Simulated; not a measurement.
# Ge4Ce2, a composed functional: a self-consistent calculation at fixed positions

Program: an electronic-structure code (development build), plane waves with its own PAW datasets. The cell matches entry 1529991 of the Crystallography Open Database, at 1.030 times its volume per atom.

## Input

Lengths are in Å, energies in eV and positions fractional. Keys for the starting density, mixing and convergence are left out.

```yaml
crystal:
  lattice:
    - [0.0, 4.251129, 0.0]
    - [4.251129, 0.0, 0.0]
    - [2.125565, 2.125565, -7.160275]
  atoms:
    - { symbol: Ge, position: [0.415, 0.415, 0.17] }
    - { symbol: Ge, position: [0.165, 0.665, 0.67] }
    - { symbol: Ge, position: [0.335, 0.835, 0.33] }
    - { symbol: Ge, position: [0.585, 0.585, 0.83] }
    - { symbol: Ce, position: [0.0, 0.0, 0.0] }
    - { symbol: Ce, position: [0.75, 0.25, 0.5] }
kpoints:
  mp_grid: { grid: [5, 5, 3], shift: [0.5, 0.5, 0.0] }
magnetization:
  spin_polarized: false
scf:
  occupations: { method: fermi_dirac }
  lower_state_search: standard
hamiltonian:
  pseudopotentials: { kind: paw }
  xc: { exchange: r2scan, correlation: pbe }
basis:
  ecutwfc: 500
```

## Result

- Free energy: -30390.8267 eV per cell, -5065.1378 eV per atom (its zero depends on the PAW datasets)
- Energy extrapolated to zero smearing: -30390.6616 eV per cell
- Valence electrons: 80
- k-points at the start of the run: 24
- Spin: not polarised

Electrons near each atom are the smooth valence density's integral over a sphere (radii in Å: Ge 1.40, Ce 1.40). The spheres may overlap, only waves up to 11 Å⁻¹ are summed, and the values aren't ionic charges.

| Atom | Electrons |
|---|---|
| Ge 1 | 13.31 |
| Ge 2 | 13.31 |
| Ge 3 | 13.31 |
| Ge 4 | 13.31 |
| Ce 5 | 9.33 |
| Ce 6 | 9.33 |

Long-wave Fourier components of the smooth valence density, as its integral over the cell times exp(-iG·r), in electrons:

| h k l | d, Å | Re | Im |
|---|---|---|---|
| 0 1 0 | 4.075 | -12.5 | 12.5 |
| 1 0 0 | 4.075 | -12.5 | -12.5 |
| 0 1 1 | 4.075 | -12.5 | -12.5 |
| 1 0 1 | 4.075 | -12.5 | 12.5 |
| 0 0 2 | 3.580 | -11.1 | 0.00 |
| 0 1 2 | 3.175 | 5.51 | -5.51 |
| 0 1 -1 | 3.175 | 5.51 | 5.51 |
| 1 0 2 | 3.175 | 5.51 | 5.51 |
| 1 0 -1 | 3.175 | 5.51 | -5.51 |
| 1 1 0 | 2.772 | 25.5 | 0.00 |
| 1 1 2 | 2.772 | 25.5 | 0.00 |
| 1 -1 1 | 2.772 | 25.5 | 0.00 |
| 1 -1 -1 | 2.772 | 25.5 | 0.00 |
| 0 1 3 | 2.375 | 17.6 | 17.6 |

This state isn't known to be the ground state.
